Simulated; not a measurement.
# YOs2Si2, r2SCAN: a self-consistent calculation at fixed positions

Program: an electronic-structure code (development build), plane waves with its own PAW datasets. The cell is disordered. It was generated, and needn't be a real material.

## Input

Lengths are in Å, energies in eV and positions fractional. Keys for the starting density, mixing and convergence are left out.

```yaml
crystal:
  lattice:
    - [4.854531, 0.612821, -0.284777]
    - [0.264994, 4.402556, 0.073596]
    - [-0.543511, -0.039877, 4.250921]
  atoms:
    - { symbol: "Y", position: [0.428296, 0.850128, 0.724214] }
    - { symbol: Os, position: [0.799981, 0.972814, 0.302912] }
    - { symbol: Os, position: [0.102634, 0.411133, 0.406773] }
    - { symbol: Si, position: [0.923545, 0.175846, 0.828905] }
    - { symbol: Si, position: [0.986492, 0.661005, 0.887437] }
kpoints:
  mp_grid: { grid: [4, 4, 4], shift: [0.5, 0.5, 0.0] }
magnetization:
  spin_polarized: false
scf:
  occupations: { method: fermi_dirac, width: 0.0333 }
  lower_state_search: "off"
hamiltonian:
  pseudopotentials: { kind: paw }
  xc: r2scan
basis:
  ecutwfc: 500
```

## Result

- Free energy: -27930.7703 eV per cell, -5586.1541 eV per atom (its zero depends on the PAW datasets)
- Energy extrapolated to zero smearing: -27930.7613 eV per cell
- Valence electrons: 51
- k-points at the start of the run: 32
- Spin: not polarised

Electrons near each atom are the smooth valence density's integral over a sphere (radii in Å: Y 1.40, Os 1.40, Si 1.40). The spheres may overlap, only waves up to 11 Å⁻¹ are summed, and the values aren't ionic charges.

| Atom | Electrons |
|---|---|
| Y 1 | 9.16 |
| Os 2 | 15.07 |
| Os 3 | 15.07 |
| Si 4 | 4.16 |
| Si 5 | 4.30 |

Long-wave Fourier components of the smooth valence density, as its integral over the cell times exp(-iG·r), in electrons:

| h k l | d, Å | Re | Im |
|---|---|---|---|
| 1 0 0 | 4.733 | 11.5 | 2.31 |
| 0 1 0 | 4.334 | 5.84 | 1.52 |
| 0 0 1 | 4.210 | -12.3 | -7.39 |
| 1 1 0 | 3.542 | -9.86 | 5.71 |
| 1 0 -1 | 3.487 | -13.2 | 13.8 |
| 0 1 1 | 3.073 | -2.39 | 2.11 |
| 0 1 -1 | 2.969 | 7.87 | 4.10 |
| 1 -1 0 | 2.935 | -4.03 | 18.7 |
| 1 0 1 | 2.888 | 1.90 | -7.12 |
| 1 1 -1 | 2.873 | -6.47 | -5.26 |
| 1 -1 -1 | 2.583 | -6.46 | -2.74 |
| 1 1 1 | 2.572 | 17.6 | 0.47 |
| 2 0 0 | 2.366 | -0.53 | 0.86 |
| 1 -1 1 | 2.264 | 8.05 | -11.8 |

This state isn't known to be the ground state.
